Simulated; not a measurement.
# O6Cr2, r2SCAN with spin-orbit coupling: a self-consistent calculation at fixed positions

Program: an electronic-structure code (development build), plane waves with its own PAW datasets. The cell is strained, with displaced atoms. It was generated, and needn't be a real material.

## Input

Lengths are in Å, energies in eV and positions fractional. Keys for the starting density, mixing and convergence are left out.

```yaml
crystal:
  lattice:
    - [2.30731751, 4.09416717, 0.0796621]
    - [2.58630065, -4.25030253, -0.0084862]
    - [-0.0853546, -0.05916041, -5.86851409]
  atoms:
    - { symbol: O, position: [0.16981061, 0.46992402, 0.7546538] }
    - { symbol: O, position: [0.46809697, 0.15165322, 0.2423417] }
    - { symbol: Cr, position: [0.88352917, 0.09465285, 0.75521253], spin: 3, spin_axis: [-0.01454, -0.01008, -0.99984] }
    - { symbol: Cr, position: [0.09391531, 0.89494152, 0.25939605], spin: 3, spin_axis: [-0.01454, -0.01008, -0.99984] }
    - { symbol: O, position: [0.8652765, 0.86862995, 0.99753914] }
    - { symbol: O, position: [0.90404193, 0.88378972, 0.50719738] }
    - { symbol: O, position: [0.67124457, 0.18671161, 0.73539176] }
    - { symbol: O, position: [0.19954144, 0.63952683, 0.24901817] }
kpoints:
  mp_grid: { grid: [5, 4, 3], shift: [0.0, 0.5, 0.5] }
magnetization:
  noncollinear: true
  spin_orbit: true
scf:
  occupations: { method: fermi_dirac }
hamiltonian:
  pseudopotentials: { kind: paw_fr }
  xc: r2scan
basis:
  ecutwfc: 500
```

## Result

- Free energy: -10167.1252 eV per cell, -1270.8906 eV per atom (its zero depends on the PAW datasets)
- Energy extrapolated to zero smearing: -10167.1251 eV per cell
- Valence electrons: 64
- k-points at the start of the run: 60
- Spin: spinor wavefunctions, with every site's spin moment under 0.01 μB

Electrons near each atom are the smooth valence density's integral over a sphere (radii in Å: O 0.95, Cr 1.40). The spheres may overlap, only waves up to 11 Å⁻¹ are summed, and the values aren't ionic charges.

| Atom | Electrons |
|---|---|
| O 1 | 5.57 |
| O 2 | 5.66 |
| Cr 3 | 17.47 |
| Cr 4 | 16.43 |
| O 5 | 5.71 |
| O 6 | 5.75 |
| O 7 | 6.54 |
| O 8 | 5.67 |

Long-wave Fourier components of the smooth valence density, as the integral over the cell of the density times exp(-iG·r), in electrons:

| h k l | d, Å | Re | Im |
|---|---|---|---|
| 0 0 1 | 5.866 | -0.33 | 0.26 |
| 0 1 0 | 4.340 | 21.6 | 1.99 |
| 1 -1 0 | 4.165 | 2.85 | 1.31 |
| 1 0 0 | 4.097 | 21.2 | 1.99 |
| 0 1 -1 | 3.514 | -17.3 | 2.09 |
| 0 1 1 | 3.463 | 15.8 | -2.05 |
| 1 -1 -1 | 3.432 | 25.8 | 1.71 |
| 1 0 -1 | 3.417 | 16.6 | -1.92 |
| 1 -1 1 | 3.361 | -25.1 | 1.40 |
| 1 0 1 | 3.303 | -18.3 | 3.54 |
| 0 0 2 | 2.933 | -26.4 | 0.40 |
| 1 -2 0 | 2.485 | 4.22 | -14.4 |
| 0 1 -2 | 2.447 | -3.84 | 8.98 |
| 1 1 0 | 2.442 | 15.4 | 20.6 |

This state isn't known to be the ground state.
